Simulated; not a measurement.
# TeCu, r2SCAN with spin-orbit coupling: a self-consistent calculation at fixed positions

Program: an electronic-structure code (development build), plane waves with its own PAW datasets. The cell is a known structure type with other elements put in, then strained and with its atoms displaced. It was generated, and needn't be a real material.

## Input

Lengths are in Å, energies in eV and positions fractional. Keys for the starting density, mixing and convergence are left out.

```yaml
crystal:
  lattice:
    - [3.611708, -0.076396, 0.034055]
    - [-0.076396, 3.475013, -0.075293]
    - [0.034055, -0.075293, 3.54539]
  atoms:
    - { symbol: Te, position: [0.498454, 0.504812, 0.457143] }
    - { symbol: Cu, position: [0.971149, 0.052283, 0.946637] }
kpoints:
  mp_grid: { grid: [5, 5, 5], shift: [0.0, 0.0, 0.5] }
magnetization:
  noncollinear: true
  spin_orbit: true
scf:
  occupations: { method: cold, width: 0.0347 }
hamiltonian:
  pseudopotentials: { kind: paw_fr }
  xc: r2scan
basis:
  ecutwfc: 500
```

## Result

- Free energy: -13611.9610 eV per cell, -6805.9805 eV per atom (its zero depends on the PAW datasets)
- Energy extrapolated to zero smearing: -13611.9609 eV per cell
- Valence electrons: 35
- k-points at the start of the run: 63
- Spin: spinor wavefunctions, with every site's spin moment under 0.01 μB

Electrons near each atom are the smooth valence density's integral over a sphere (radii in Å: Te 1.40, Cu 1.40). The spheres may overlap, only waves up to 11 Å⁻¹ are summed, and the values aren't ionic charges.

| Atom | Electrons |
|---|---|
| Te 1 | 14.00 |
| Cu 2 | 18.10 |

Long-wave Fourier components of the smooth valence density, as its integral over the cell times exp(-iG·r), in electrons:

| h k l | d, Å | Re | Im |
|---|---|---|---|
| 1 0 0 | 3.609 | 4.59 | 2.73 |
| 0 0 1 | 3.542 | 4.39 | 2.28 |
| 0 1 0 | 3.470 | 4.10 | -4.69 |
| 1 -1 0 | 2.556 | 19.7 | 6.91 |
| 1 0 1 | 2.551 | 19.4 | 8.85 |
| 0 1 -1 | 2.533 | 18.1 | -10.6 |
| 1 0 -1 | 2.506 | 20.7 | -4.05 |
| 1 1 0 | 2.450 | 20.6 | -2.09 |
| 0 1 1 | 2.428 | 20.4 | 1.87 |
| 1 -1 1 | 2.117 | 1.82 | 7.00 |
| 1 1 -1 | 2.032 | 4.45 | -3.64 |
| 1 -1 -1 | 2.031 | 5.49 | 3.39 |
| 1 1 1 | 1.998 | 5.49 | 0.67 |
| 2 0 0 | 1.804 | 15.0 | 3.84 |

This state isn't known to be the ground state.
